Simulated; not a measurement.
# Ge2Ti2Y2, r2SCAN: a self-consistent calculation at fixed positions

Program: an electronic-structure code (development build), plane waves with its own PAW datasets. The cell is strained, with displaced atoms. It was generated, and needn't be a real material.

## Input

Lengths are in Å, energies in eV and positions fractional. Keys for the starting density, mixing and convergence are left out.

```yaml
crystal:
  lattice:
    - [0.055326, 4.154243, -0.006462]
    - [4.249875, 0.055326, -0.119814]
    - [2.378351, 2.116961, -7.688801]
  atoms:
    - { symbol: Ge, position: [0.127524, 0.135988, 0.72607] }
    - { symbol: Ge, position: [0.864612, 0.884339, 0.269559] }
    - { symbol: Ti, position: [0.501132, 0.996765, 0.003477] }
    - { symbol: Ti, position: [0.990283, 0.501445, 0.999188] }
    - { symbol: "Y", position: [0.326658, 0.340243, 0.340205] }
    - { symbol: "Y", position: [0.663059, 0.675527, 0.661255] }
kpoints:
  mp_grid: { grid: [5, 5, 3], shift: [0.0, 0.0, 0.0] }
magnetization:
  spin_polarized: false
scf:
  occupations: { method: fermi_dirac }
  lower_state_search: "off"
hamiltonian:
  pseudopotentials: { kind: paw }
  xc: r2scan
basis:
  ecutwfc: 500
```

## Result

- Free energy: -21338.0159 eV per cell, -3556.3360 eV per atom (its zero depends on the PAW datasets)
- Energy extrapolated to zero smearing: -21337.8762 eV per cell
- Valence electrons: 74
- k-points at the start of the run: 38
- Spin: not polarised

Electrons near each atom are the smooth valence density's integral over a sphere (radii in Å: Ge 1.40, Ti 1.40, Y 1.40). The spheres may overlap, only waves up to 11 Å⁻¹ are summed, and the values aren't ionic charges.

| Atom | Electrons |
|---|---|
| Ge 1 | 13.10 |
| Ge 2 | 13.11 |
| Ti 3 | 10.65 |
| Ti 4 | 10.67 |
| Y 5 | 8.83 |
| Y 6 | 8.83 |

Long-wave Fourier components of the smooth valence density, as its integral over the cell times exp(-iG·r), in electrons:

| h k l | d, Å | Re | Im |
|---|---|---|---|
| 0 0 1 | 7.616 | 8.18 | -0.19 |
| 0 1 1 | 4.150 | 7.07 | -0.30 |
| 0 1 0 | 4.028 | 8.82 | -0.41 |
| 1 0 1 | 4.009 | 7.59 | 1.22 |
| 1 0 0 | 4.005 | 8.30 | 0.77 |
| 0 0 2 | 3.808 | -9.81 | -0.83 |
| 0 1 2 | 3.353 | -6.43 | -0.23 |
| 1 0 2 | 3.218 | -6.13 | 0.30 |
| 1 0 -1 | 3.212 | -5.53 | 0.55 |
| 0 1 -1 | 3.167 | -5.10 | 1.18 |
| 1 1 1 | 3.008 | 15.5 | -1.08 |
| 1 -1 0 | 2.930 | 15.2 | 2.23 |
| 1 1 2 | 2.839 | -23.4 | -0.03 |
| 1 -1 -1 | 2.771 | -21.6 | -1.06 |

This state isn't known to be the ground state.
